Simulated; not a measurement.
# Sr2H2I2, PBE: a self-consistent calculation at fixed positions

Program: an electronic-structure code (development build), plane waves with its own PAW datasets. The cell is strained, with displaced atoms. It was generated, and needn't be a real material.

## Input

Lengths are in Å, energies in eV and positions fractional. Keys for the starting density, mixing and convergence are left out.

```yaml
crystal:
  lattice:
    - [4.278528, -0.017492, 0.012994]
    - [-0.017492, 4.296843, -0.013699]
    - [0.02512, -0.026483, 8.267012]
  atoms:
    - { symbol: Sr, position: [0.044944, 0.454061, 0.195304] }
    - { symbol: Sr, position: [0.52683, 0.977414, 0.795442] }
    - { symbol: H, position: [0.970109, 0.006277, 0.015357] }
    - { symbol: H, position: [0.460693, 0.435052, 0.016286] }
    - { symbol: I, position: [0.964268, 0.463518, 0.711859] }
    - { symbol: I, position: [0.483588, 0.972512, 0.282377] }
kpoints:
  mp_grid: { grid: [4, 4, 2], shift: [0.0, 0.5, 0.0] }
magnetization:
  spin_polarized: false
scf:
  occupations: { method: cold, width: 0.2054 }
  lower_state_search: "off"
hamiltonian:
  pseudopotentials: { kind: paw }
  xc: pbe
basis:
  ecutwfc: 420
```

## Result

- Free energy: -22150.9442 eV per cell, -3691.8240 eV per atom (its zero depends on the PAW datasets)
- Energy extrapolated to zero smearing: -22150.9442 eV per cell
- Valence electrons: 56
- k-points at the start of the run: 16
- Spin: not polarised

Electrons near each atom are the smooth valence density's integral over a sphere (radii in Å: Sr 1.40, H 0.66, I 1.40). The spheres may overlap, only waves up to 11 Å⁻¹ are summed, and the values aren't ionic charges.

| Atom | Electrons |
|---|---|
| Sr 1 | 8.11 |
| Sr 2 | 8.07 |
| H 3 | 0.62 |
| H 4 | 0.63 |
| I 5 | 15.25 |
| I 6 | 15.24 |

Long-wave Fourier components of the smooth valence density, as its integral over the cell times exp(-iG·r), in electrons:

| h k l | d, Å | Re | Im |
|---|---|---|---|
| 0 0 1 | 8.267 | 0.60 | -0.22 |
| 0 1 0 | 4.297 | 0.42 | -2.09 |
| 1 0 0 | 4.278 | -0.40 | 0.77 |
| 0 0 2 | 4.133 | -31.1 | -1.77 |
| 0 1 -1 | 3.822 | -2.13 | 11.8 |
| 1 0 1 | 3.809 | -6.46 | 11.7 |
| 0 1 1 | 3.803 | 2.49 | -12.8 |
| 1 0 -1 | 3.790 | 6.30 | -13.1 |
| 1 -1 0 | 3.044 | -27.3 | 4.76 |
| 1 1 0 | 3.019 | -26.8 | -6.55 |
| 0 1 -2 | 2.988 | 2.26 | -13.3 |
| 1 0 2 | 2.982 | 1.10 | -14.6 |
| 0 1 2 | 2.969 | -3.74 | 14.3 |
| 1 0 -2 | 2.964 | 0.66 | 13.0 |

This state isn't known to be the ground state.
